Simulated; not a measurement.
# As2Mn2Yb, PBEsol: a self-consistent calculation at fixed positions

Program: an electronic-structure code (development build), plane waves with its own PAW datasets. The cell is strained, with displaced atoms. It was generated, and needn't be a real material.

## Input

Lengths are in Å, energies in eV and positions fractional. Keys for the starting density, mixing and convergence are left out.

```yaml
crystal:
  lattice:
    - [2.082507, 3.605345, 0.146245]
    - [-2.103476, 3.617451, 0.121718]
    - [0.040418, 0.254944, 7.002239]
  atoms:
    - { symbol: As, position: [0.338645, 0.316505, 0.264473] }
    - { symbol: As, position: [0.687973, 0.701581, 0.763974] }
    - { symbol: Mn, position: [0.321069, 0.311003, 0.621941] }
    - { symbol: Mn, position: [0.655693, 0.645051, 0.379241] }
    - { symbol: Yb, position: [0.002381, 0.985237, 0.994128] }
kpoints:
  mp_grid: { grid: [5, 5, 3], shift: [0.5, 0.5, 0.5] }
magnetization:
  spin_polarized: false
scf:
  occupations: { method: methfessel_paxton, width: 0.0195 }
  lower_state_search: "off"
hamiltonian:
  pseudopotentials: { kind: paw }
  xc: pbesol
basis:
  ecutwfc: 420
```

## Result

- Free energy: -31039.8093 eV per cell, -6207.9619 eV per atom (its zero depends on the PAW datasets)
- Energy extrapolated to zero smearing: -31039.8092 eV per cell
- Valence electrons: 84
- k-points at the start of the run: 38
- Spin: not polarised

Electrons near each atom are the smooth valence density's integral over a sphere (radii in Å: As 1.40, Mn 1.40, Yb 1.40). The spheres may overlap, only waves up to 11 Å⁻¹ are summed, and the values aren't ionic charges.

| Atom | Electrons |
|---|---|
| As 1 | 14.19 |
| As 2 | 14.20 |
| Mn 3 | 14.32 |
| Mn 4 | 14.25 |
| Yb 5 | 22.03 |

Long-wave Fourier components of the smooth valence density, as its integral over the cell times exp(-iG·r), in electrons:

| h k l | d, Å | Re | Im |
|---|---|---|---|
| 0 0 1 | 6.988 | 1.82 | 0.90 |
| 0 1 0 | 3.630 | -1.20 | 0.57 |
| 1 0 0 | 3.610 | -3.45 | -0.24 |
| 1 1 0 | 3.604 | -8.21 | 1.08 |
| 0 0 2 | 3.494 | -2.89 | 5.24 |
| 1 1 1 | 3.304 | 27.6 | -2.69 |
| 1 0 1 | 3.270 | 19.5 | 5.11 |
| 0 1 1 | 3.257 | 18.1 | 7.95 |
| 0 1 -1 | 3.187 | 31.3 | 0.86 |
| 1 0 -1 | 3.147 | 30.1 | -1.16 |
| 1 1 -1 | 3.111 | 21.4 | 5.81 |
| 1 1 2 | 2.606 | 41.9 | 1.68 |
| 1 0 2 | 2.572 | 6.27 | -2.37 |
| 0 1 2 | 2.551 | 4.43 | -1.20 |

This state isn't known to be the ground state.
